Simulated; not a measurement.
# Zn2MoMgO6, a composed functional: a self-consistent calculation at fixed positions

Program: an electronic-structure code (development build), plane waves with its own PAW datasets. The cell is disordered. It was generated, and needn't be a real material.

## Input

Lengths are in Å, energies in eV and positions fractional. Keys for the starting density, mixing and convergence are left out.

```yaml
crystal:
  lattice:
    - [5.299898, 1.084708, -1.462245]
    - [0.456022, 4.808319, 0.104173]
    - [-0.067865, 0.508251, 4.187888]
  atoms:
    - { symbol: Zn, position: [0.499008, 0.226834, 0.848028] }
    - { symbol: Zn, position: [0.753525, 0.135633, 0.445225] }
    - { symbol: Mo, position: [0.908611, 0.669554, 0.972134] }
    - { symbol: Mg, position: [0.401288, 0.754805, 0.086562] }
    - { symbol: O, position: [0.109473, 0.16305, 0.731005] }
    - { symbol: O, position: [0.351105, 0.031397, 0.462657] }
    - { symbol: O, position: [0.490326, 0.64915, 0.632387] }
    - { symbol: O, position: [0.066804, 0.154715, 0.125976] }
    - { symbol: O, position: [0.10235, 0.510151, 0.551482] }
    - { symbol: O, position: [0.140716, 0.852653, 0.55844] }
kpoints:
  mp_grid: { grid: [4, 4, 5], shift: [0.5, 0.5, 0.5] }
magnetization:
  spin_polarized: false
scf:
  occupations: { method: methfessel_paxton, width: 0.043 }
  lower_state_search: "off"
hamiltonian:
  pseudopotentials: { kind: paw }
  xc:
    exchange: { pbe: { weight: 1.0, kappa: 1.113, mu: 0.237 } }
    correlation: pbe
basis:
  ecutwfc: 420
```

## Result

- Free energy: -16955.7268 eV per cell, -1695.5727 eV per atom (its zero depends on the PAW datasets)
- Energy extrapolated to zero smearing: -16955.7265 eV per cell
- Valence electrons: 84
- k-points at the start of the run: 40
- Spin: not polarised

Electrons near each atom are the smooth valence density's integral over a sphere (radii in Å: Zn 1.40, Mo 1.40, Mg 1.40, O 0.95). The spheres may overlap, only waves up to 11 Å⁻¹ are summed, and the values aren't ionic charges.

| Atom | Electrons |
|---|---|
| Zn 1 | 11.59 |
| Zn 2 | 11.43 |
| Mo 3 | 12.29 |
| Mg 4 | 9.30 |
| O 5 | 5.58 |
| O 6 | 5.57 |
| O 7 | 5.60 |
| O 8 | 5.49 |
| O 9 | 5.54 |
| O 10 | 5.60 |

Long-wave Fourier components of the smooth valence density, as its integral over the cell times exp(-iG·r), in electrons:

| h k l | d, Å | Re | Im |
|---|---|---|---|
| 1 0 0 | 5.130 | 0.25 | -6.08 |
| 0 1 0 | 4.524 | 8.77 | -1.07 |
| 1 1 0 | 4.122 | 2.58 | 0.17 |
| 0 0 1 | 3.980 | -1.76 | 9.49 |
| 1 0 -1 | 3.744 | -4.31 | 4.66 |
| 0 1 1 | 3.390 | -3.65 | 2.56 |
| 1 -1 0 | 2.951 | -7.49 | -2.80 |
| 1 1 -1 | 2.921 | -2.42 | 2.06 |
| 1 -1 -1 | 2.849 | -1.66 | -13.4 |
| 1 1 1 | 2.808 | -14.9 | -6.10 |
| 1 0 1 | 2.764 | 0.87 | -2.15 |
| 0 1 -1 | 2.702 | -10.4 | 10.3 |
| 2 1 0 | 2.628 | -21.6 | 1.47 |
| 2 0 0 | 2.565 | 11.2 | 2.41 |

This state isn't known to be the ground state.
